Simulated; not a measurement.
# B3NaBa4N7, a composed functional: a self-consistent calculation at fixed positions

Program: an electronic-structure code (development build), plane waves with its own PAW datasets. The cell is a crystal's, with a point defect. It was generated, and needn't be a real material.

## Input

Lengths are in Å, energies in eV and positions fractional. Keys for the starting density, mixing and convergence are left out.

```yaml
crystal:
  lattice:
    - [-3.97696, 4.147195, 4.086271]
    - [3.925915, -4.057099, 3.945129]
    - [3.838279, 3.918417, -3.996174]
  atoms:
    - { symbol: B, position: [0.004124, 0.506806, 0.502911] }
    - { symbol: B, position: [0.501974, 0.999596, 0.504325] }
    - { symbol: B, position: [0.504032, 0.504278, 0.005392] }
    - { symbol: Na, position: [0.008236, 0.003779, 0.99679] }
    - { symbol: Ba, position: [0.503172, 0.507735, 0.502475] }
    - { symbol: Ba, position: [0.495317, 0.005552, 0.001861] }
    - { symbol: Ba, position: [0.997852, 0.991625, 0.498598] }
    - { symbol: Ba, position: [0.006536, 0.497425, 0.994897] }
    - { symbol: "N", position: [0.999464, 0.333562, 0.326298] }
    - { symbol: "N", position: [0.331541, 0.000598, 0.341375] }
    - { symbol: "N", position: [0.995464, 0.677672, 0.671414] }
    - { symbol: "N", position: [0.677554, 0.010751, 0.669022] }
    - { symbol: "N", position: [0.328131, 0.329772, 0.997807] }
    - { symbol: "N", position: [0.667602, 0.669938, 0.003255] }
    - { symbol: "N", position: [0.652489, 0.465203, 0.176559] }
kpoints:
  mp_grid: { grid: [3, 3, 4], shift: [0.0, 0.0, 0.0] }
magnetization:
  spin_polarized: false
scf:
  occupations: { method: fermi_dirac }
  lower_state_search: "off"
hamiltonian:
  pseudopotentials: { kind: paw }
  xc: { exchange: r2scan, correlation: pbesol }
basis:
  ecutwfc: 500
```

## Result

- Free energy: -28574.1458 eV per cell, -1904.9431 eV per atom (its zero depends on the PAW datasets)
- Energy extrapolated to zero smearing: -28574.0867 eV per cell
- Valence electrons: 93
- k-points at the start of the run: 19
- Spin: not polarised

Electrons near each atom are the smooth valence density's integral over a sphere (radii in Å: B 1.15, Na 1.40, Ba 1.40, N 1.02). The spheres may overlap, only waves up to 11 Å⁻¹ are summed, and the values aren't ionic charges.

| Atom | Electrons |
|---|---|
| B 1 | 4.37 |
| B 2 | 4.40 |
| B 3 | 5.02 |
| Na 4 | 8.31 |
| Ba 5 | 7.40 |
| Ba 6 | 7.41 |
| Ba 7 | 7.39 |
| Ba 8 | 7.38 |
| N 9 | 5.09 |
| N 10 | 5.09 |
| N 11 | 5.10 |
| N 12 | 5.12 |
| N 13 | 5.02 |
| N 14 | 5.06 |
| N 15 | 4.87 |

Long-wave Fourier components of the smooth valence density, as its integral over the cell times exp(-iG·r), in electrons:

| h k l | d, Å | Re | Im |
|---|---|---|---|
| 1 0 0 | 5.752 | 3.70 | 3.44 |
| 1 -1 0 | 5.690 | 7.75 | -4.76 |
| 0 1 -1 | 5.627 | 4.52 | -5.91 |
| 1 0 -1 | 5.615 | 1.74 | -2.11 |
| 0 1 0 | 5.546 | 1.88 | -0.80 |
| 0 0 1 | 5.496 | 7.66 | -3.63 |
| 1 -1 1 | 4.030 | 1.73 | -2.68 |
| 1 1 -1 | 4.015 | 8.47 | 0.32 |
| 1 -1 -1 | 3.880 | 8.00 | -0.14 |
| 2 -1 0 | 3.339 | -4.00 | 3.06 |
| 2 0 -1 | 3.319 | -2.67 | -3.92 |
| 1 -2 1 | 3.275 | -2.43 | 1.75 |
| 2 -1 -1 | 3.268 | -8.15 | 3.26 |
| 1 1 0 | 3.252 | -2.87 | -2.69 |

This state isn't known to be the ground state.
